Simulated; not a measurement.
# Al6Ni4La2, a composed functional: a self-consistent calculation at fixed positions

Program: an electronic-structure code (development build), plane waves with its own PAW datasets. The cell is strained, with displaced atoms. It was generated, and needn't be a real material.

## Input

Lengths are in Å, energies in eV and positions fractional. Keys for the starting density, mixing and convergence are left out.

```yaml
crystal:
  lattice:
    - [4.940932, 4.053013, -0.067273]
    - [5.095853, -4.25419, 0.099638]
    - [-0.016344, 0.109457, -5.185475]
  atoms:
    - { symbol: Al, position: [0.470903, 0.920008, 0.753671] }
    - { symbol: Al, position: [0.522211, 0.086347, 0.24376] }
    - { symbol: Al, position: [0.919385, 0.472608, 0.250064] }
    - { symbol: Al, position: [0.083851, 0.525792, 0.74898] }
    - { symbol: Ni, position: [0.203321, 0.204578, 0.004071] }
    - { symbol: Ni, position: [0.799549, 0.802364, 0.505187] }
    - { symbol: Ni, position: [0.803817, 0.798442, 0.994816] }
    - { symbol: Ni, position: [0.205319, 0.198861, 0.497841] }
    - { symbol: Al, position: [0.055767, 0.940867, 0.75304] }
    - { symbol: Al, position: [0.950386, 0.05128, 0.249685] }
    - { symbol: La, position: [0.650713, 0.340529, 0.758922] }
    - { symbol: La, position: [0.346186, 0.658328, 0.250228] }
kpoints:
  mp_grid: { grid: [3, 3, 4], shift: [0.5, 0.5, 0.0] }
magnetization:
  spin_polarized: false
scf:
  occupations: { method: cold, width: 0.0401 }
  lower_state_search: "off"
hamiltonian:
  pseudopotentials: { kind: paw }
  xc: { exchange: r2scan, correlation: pbe }
basis:
  ecutwfc: 500
```

## Result

- Free energy: -39155.7014 eV per cell, -3262.9751 eV per atom (its zero depends on the PAW datasets)
- Energy extrapolated to zero smearing: -39155.7014 eV per cell
- Valence electrons: 112
- k-points at the start of the run: 19
- Spin: not polarised

Electrons near each atom are the smooth valence density's integral over a sphere (radii in Å: Al 1.40, Ni 1.38, La 1.40). The spheres may overlap, only waves up to 11 Å⁻¹ are summed, and the values aren't ionic charges.

| Atom | Electrons |
|---|---|
| Al 1 | 2.24 |
| Al 2 | 2.23 |
| Al 3 | 2.18 |
| Al 4 | 2.20 |
| Ni 5 | 17.85 |
| Ni 6 | 17.81 |
| Ni 7 | 17.84 |
| Ni 8 | 17.83 |
| Al 9 | 2.40 |
| Al 10 | 2.37 |
| La 11 | 8.17 |
| La 12 | 8.17 |

Long-wave Fourier components of the smooth valence density, as its integral over the cell times exp(-iG·r), in electrons:

| h k l | d, Å | Re | Im |
|---|---|---|---|
| 0 1 0 | 6.518 | 14.9 | -0.16 |
| 1 0 0 | 6.276 | 14.1 | -0.69 |
| 0 0 1 | 5.182 | 0.54 | 0.42 |
| 1 1 0 | 5.016 | -40.3 | 1.59 |
| 1 -1 0 | 4.149 | 54.4 | -0.95 |
| 0 1 -1 | 4.128 | -7.06 | -0.54 |
| 1 0 1 | 4.052 | -8.50 | 0.25 |
| 0 1 1 | 3.988 | 4.93 | -0.15 |
| 1 0 -1 | 3.943 | 8.99 | 0.16 |
| 1 1 -1 | 3.613 | 1.45 | 0.64 |
| 1 1 1 | 3.595 | -1.27 | 0.04 |
| 1 -1 1 | 3.305 | 8.22 | 0.05 |
| 0 2 0 | 3.259 | -46.9 | 0.65 |
| 1 -1 -1 | 3.176 | -7.93 | -0.65 |

This state isn't known to be the ground state.
